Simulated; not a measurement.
# Cs4O4Au4, a composed functional: a self-consistent calculation at fixed positions

Program: an electronic-structure code (development build), plane waves with its own PAW datasets. The cell is strained, with displaced atoms. It was generated, and needn't be a real material.

## Input

Lengths are in Å, energies in eV and positions fractional. Keys for the starting density, mixing and convergence are left out.

```yaml
crystal:
  lattice:
    - [0.05113, 0.016694, 6.06485]
    - [5.192312, -5.021856, 3.060778]
    - [5.103468, 4.984143, -2.976583]
  atoms:
    - { symbol: Cs, position: [0.757311, 0.172804, 0.189711] }
    - { symbol: Cs, position: [0.067688, 0.186096, 0.79268] }
    - { symbol: Cs, position: [0.760301, 0.791548, 0.814185] }
    - { symbol: Cs, position: [0.433235, 0.827908, 0.179711] }
    - { symbol: O, position: [0.257627, 0.177038, 0.18134] }
    - { symbol: O, position: [0.573246, 0.182859, 0.810287] }
    - { symbol: O, position: [0.245607, 0.814867, 0.811586] }
    - { symbol: O, position: [0.931453, 0.813497, 0.177221] }
    - { symbol: Au, position: [0.386619, 0.201219, 0.501232] }
    - { symbol: Au, position: [0.401949, 0.501359, 0.800057] }
    - { symbol: Au, position: [0.100868, 0.794547, 0.506374] }
    - { symbol: Au, position: [0.098897, 0.506552, 0.197122] }
kpoints:
  mp_grid: { grid: [4, 3, 3], shift: [0.5, 0.5, 0.5] }
magnetization:
  spin_polarized: false
scf:
  occupations: { method: fermi_dirac, width: 0.1125 }
  lower_state_search: "off"
hamiltonian:
  pseudopotentials: { kind: paw }
  xc: { exchange: { b88: 0.64, pbe: 0.36 }, correlation: lda }
basis:
  ecutwfc: 420
```

## Result

- Free energy: -78373.0900 eV per cell, -6531.0908 eV per atom (its zero depends on the PAW datasets)
- Energy extrapolated to zero smearing: -78373.0898 eV per cell
- Valence electrons: 136
- k-points at the start of the run: 18
- Spin: not polarised

Electrons near each atom are the smooth valence density's integral over a sphere (radii in Å: Cs 1.40, O 0.95, Au 1.40). The spheres may overlap, only waves up to 11 Å⁻¹ are summed, and the values aren't ionic charges.

| Atom | Electrons |
|---|---|
| Cs 1 | 6.77 |
| Cs 2 | 6.76 |
| Cs 3 | 6.77 |
| Cs 4 | 6.78 |
| O 5 | 5.52 |
| O 6 | 5.52 |
| O 7 | 5.55 |
| O 8 | 5.55 |
| Au 9 | 17.72 |
| Au 10 | 17.70 |
| Au 11 | 17.72 |
| Au 12 | 17.69 |

Long-wave Fourier components of the smooth valence density, as the integral over the cell of the density times exp(-iG·r), in electrons:

| h k l | d, Å | Re | Im |
|---|---|---|---|
| 0 1 0 | 7.208 | -3.60 | 1.47 |
| 0 0 1 | 7.154 | -3.71 | 1.53 |
| 1 1 0 | 5.263 | -1.17 | 36.6 |
| 1 0 0 | 5.201 | 1.34 | -37.8 |
| 1 0 -1 | 5.187 | -1.43 | 37.2 |
| 1 1 -1 | 5.176 | -0.54 | -36.3 |
| 0 1 1 | 5.147 | -12.4 | 0.10 |
| 0 1 -1 | 5.011 | -12.1 | 2.79 |
| 1 2 0 | 3.683 | -2.18 | 9.83 |
| 1 1 1 | 3.678 | 0.88 | 13.2 |
| 1 -1 -1 | 3.640 | -1.53 | 9.34 |
| 1 0 1 | 3.631 | -0.21 | -9.48 |
| 1 2 -1 | 3.627 | 3.55 | -12.8 |
| 1 -1 0 | 3.620 | 0.27 | -12.4 |

This state isn't known to be the ground state.
